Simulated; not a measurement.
# Cd3Nb, LDA +U: a self-consistent calculation at fixed positions

Program: an electronic-structure code (development build), plane waves with its own PAW datasets. The cell is strained, with displaced atoms. It was generated, and needn't be a real material.

## Input

Lengths are in Å, energies in eV and positions fractional. Keys for the starting density, mixing and convergence are left out.

```yaml
crystal:
  lattice:
    - [4.259846, -0.002488, -0.007662]
    - [-0.002488, 4.211693, 0.017754]
    - [-0.007662, 0.017754, 4.203172]
  atoms:
    - { symbol: Cd, position: [0.014329, 0.50449, 0.509663] }
    - { symbol: Cd, position: [0.516967, 0.987096, 0.495324] }
    - { symbol: Cd, position: [0.499822, 0.499096, 0.992537] }
    - { symbol: Nb, position: [0.025478, 0.998529, 0.996382] }
kpoints:
  mp_grid: { grid: [4, 4, 4], shift: [0.5, 0.0, 0.0] }
magnetization:
  spin_polarized: false
scf:
  occupations: { method: fermi_dirac, width: 0.0148 }
  lower_state_search: "off"
hamiltonian:
  pseudopotentials: { kind: paw }
  xc: lda
  hubbard:
    projectors: all-electron-ortho-atomic
    sites: [{ species: Cd, l: d, u_eff: 7.83 }]
basis:
  ecutwfc: 420
```

## Result

- Free energy: -28795.3684 eV per cell, -7198.8421 eV per atom (its zero depends on the PAW datasets)
- Energy extrapolated to zero smearing: -28795.3675 eV per cell
- Valence electrons: 73
- k-points at the start of the run: 32
- Spin: not polarised

Electrons near each atom are the smooth valence density's integral over a sphere (radii in Å: Cd 1.40, Nb 1.40). The spheres may overlap, only waves up to 11 Å⁻¹ are summed, and the values aren't ionic charges.

| Atom | Electrons |
|---|---|
| Cd 1 | 18.98 |
| Cd 2 | 18.98 |
| Cd 3 | 18.98 |
| Nb 4 | 11.18 |

Eigenvalues of the Hubbard occupation matrices (for one spin):

- Cd 1 4d: 0.99 1.00 1.00 1.00 1.00
- Cd 2 4d: 0.99 1.00 1.00 1.00 1.00
- Cd 3 4d: 0.99 1.00 1.00 1.00 1.00

Long-wave Fourier components of the smooth valence density, as its integral over the cell times exp(-iG·r), in electrons:

| h k l | d, Å | Re | Im |
|---|---|---|---|
| 1 0 0 | 4.260 | -7.06 | -1.22 |
| 0 1 0 | 4.212 | -7.01 | 1.75 |
| 0 0 1 | 4.203 | -6.95 | 1.47 |
| 1 0 -1 | 2.997 | -7.01 | -2.04 |
| 1 -1 0 | 2.997 | -6.63 | 2.15 |
| 1 1 0 | 2.993 | -6.77 | 1.02 |
| 0 1 1 | 2.988 | -6.75 | -3.16 |
| 1 0 1 | 2.986 | -6.73 | -0.58 |
| 0 1 -1 | 2.962 | -6.75 | 0.20 |
| 1 -1 -1 | 2.450 | 39.1 | -4.06 |
| 1 1 1 | 2.442 | 39.2 | -2.03 |
| 1 1 -1 | 2.434 | 39.1 | -2.62 |
| 1 -1 1 | 2.430 | 38.9 | -3.45 |
| 2 0 0 | 2.130 | 33.3 | -5.15 |

This state isn't known to be the ground state.
